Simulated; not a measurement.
# Sb4Cu2Er2, a composed functional: a self-consistent calculation at fixed positions

Program: an electronic-structure code (development build), plane waves with its own PAW datasets. The cell is a known structure type with other elements put in, at an estimated volume. It was generated, and needn't be a real material.

## Input

Lengths are in Å, energies in eV and positions fractional. Keys for the starting density, mixing and convergence are left out.

```yaml
crystal:
  lattice:
    - [4.194339, 0.0, 0.0]
    - [0.0, 4.194339, 0.0]
    - [0.0, 0.0, 9.901351]
  atoms:
    - { symbol: Sb, position: [0.25, 0.25, 0.6565] }
    - { symbol: Sb, position: [0.75, 0.75, 0.3435] }
    - { symbol: Cu, position: [0.75, 0.25, 0.0] }
    - { symbol: Cu, position: [0.25, 0.75, 0.0] }
    - { symbol: Er, position: [0.25, 0.25, 0.2503] }
    - { symbol: Er, position: [0.75, 0.75, 0.7497] }
    - { symbol: Sb, position: [0.75, 0.25, 0.5] }
    - { symbol: Sb, position: [0.25, 0.75, 0.5] }
kpoints:
  mp_grid: { grid: [4, 4, 2], shift: [0.0, 0.0, 0.0] }
magnetization:
  spin_polarized: false
scf:
  occupations: { method: fermi_dirac }
  lower_state_search: "off"
hamiltonian:
  pseudopotentials: { kind: paw }
  xc: { exchange: rpbe, correlation: pbe }
basis:
  ecutwfc: 420
```

## Result

- Free energy: -63419.9416 eV per cell, -7927.4927 eV per atom (its zero depends on the PAW datasets)
- Energy extrapolated to zero smearing: -63419.3895 eV per cell
- Valence electrons: 142
- k-points at the start of the run: 12
- Spin: not polarised

Electrons near each atom are the smooth valence density's integral over a sphere (radii in Å: Sb 1.40, Cu 1.40, Er 1.40). The spheres may overlap, only waves up to 11 Å⁻¹ are summed, and the values aren't ionic charges.

| Atom | Electrons |
|---|---|
| Sb 1 | 13.63 |
| Sb 2 | 13.63 |
| Cu 3 | 18.10 |
| Cu 4 | 18.10 |
| Er 5 | 20.10 |
| Er 6 | 20.10 |
| Sb 7 | 13.75 |
| Sb 8 | 13.75 |

Long-wave Fourier components of the smooth valence density, as its integral over the cell times exp(-iG·r), in electrons:

| h k l | d, Å | Re | Im |
|---|---|---|---|
| 0 0 1 | 9.901 | -6.98 | 0.00 |
| 0 0 2 | 4.951 | 12.0 | 0.00 |
| 0 1 1 | 3.862 | -15.7 | 0.00 |
| 0 1 -1 | 3.862 | 15.7 | 0.00 |
| 1 0 1 | 3.862 | -15.7 | 0.00 |
| 1 0 -1 | 3.862 | 15.7 | 0.00 |
| 0 0 3 | 3.300 | 30.4 | 0.00 |
| 0 1 2 | 3.200 | -16.9 | 0.00 |
| 0 1 -2 | 3.200 | 16.9 | 0.00 |
| 1 0 2 | 3.200 | -16.9 | 0.00 |
| 1 0 -2 | 3.200 | 16.9 | 0.00 |
| 1 1 0 | 2.966 | 0.02 | 0.00 |
| 1 -1 0 | 2.966 | -0.02 | 0.00 |
| 1 1 1 | 2.841 | 20.9 | 0.00 |

This state isn't known to be the ground state.
